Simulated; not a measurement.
# PLiS4Zn, PBE: a self-consistent calculation at fixed positions

Program: an electronic-structure code (development build), plane waves with its own PAW datasets. The cell is strained, with displaced atoms. It was generated, and needn't be a real material.

## Input

Lengths are in Å, energies in eV and positions fractional. Keys for the starting density, mixing and convergence are left out.

```yaml
crystal:
  lattice:
    - [0.038793, 5.552239, 0.034484]
    - [5.618152, 0.038793, -0.046417]
    - [2.864527, 2.768731, -4.420447]
  atoms:
    - { symbol: P, position: [0.726166, 0.246504, 0.515859] }
    - { symbol: Li, position: [0.522599, 0.434562, 0.000861] }
    - { symbol: S, position: [0.434523, 0.953401, 0.668957] }
    - { symbol: S, position: [0.095034, 0.096978, 0.317029] }
    - { symbol: S, position: [0.876749, 0.295116, 0.769365] }
    - { symbol: S, position: [0.617508, 0.546715, 0.319208] }
    - { symbol: Zn, position: [0.995954, 0.928594, 0.076908] }
kpoints:
  mp_grid: { grid: [4, 4, 4], shift: [0.0, 0.5, 0.5] }
magnetization:
  spin_polarized: false
scf:
  occupations: { method: fermi_dirac }
  lower_state_search: "off"
hamiltonian:
  pseudopotentials: { kind: paw }
  xc: pbe
basis:
  ecutwfc: 420
```

## Result

- Free energy: -7890.0906 eV per cell, -1127.1558 eV per atom (its zero depends on the PAW datasets)
- Energy extrapolated to zero smearing: -7890.0906 eV per cell
- Valence electrons: 44
- k-points at the start of the run: 32
- Spin: not polarised

Electrons near each atom are the smooth valence density's integral over a sphere (radii in Å: P 1.39, Li 1.40, S 1.32, Zn 1.40). The spheres may overlap, only waves up to 11 Å⁻¹ are summed, and the values aren't ionic charges.

| Atom | Electrons |
|---|---|
| P 1 | 6.09 |
| Li 2 | 3.00 |
| S 3 | 5.74 |
| S 4 | 5.38 |
| S 5 | 5.46 |
| S 6 | 5.79 |
| Zn 7 | 11.43 |

Long-wave Fourier components of the smooth valence density, as the integral over the cell of the density times exp(-iG·r), in electrons:

| h k l | d, Å | Re | Im |
|---|---|---|---|
| 0 1 1 | 4.775 | 8.23 | 4.14 |
| 1 0 0 | 4.726 | 6.89 | 5.48 |
| 0 1 0 | 4.704 | 9.42 | -3.89 |
| 1 0 1 | 4.673 | 7.97 | -7.00 |
| 0 0 1 | 4.414 | 3.08 | -4.04 |
| 1 1 1 | 3.977 | 8.57 | 0.12 |
| 1 -1 0 | 3.921 | 8.06 | -5.57 |
| 1 -1 -1 | 2.962 | 12.4 | 9.69 |
| 1 1 2 | 2.958 | 11.8 | 6.41 |
| 1 1 0 | 2.950 | 12.1 | -3.79 |
| 1 -1 1 | 2.902 | 5.23 | -15.3 |
| 0 2 1 | 2.809 | 2.23 | 2.76 |
| 2 0 1 | 2.776 | 1.38 | -1.71 |
| 0 1 2 | 2.624 | 5.98 | -5.75 |

This state isn't known to be the ground state.
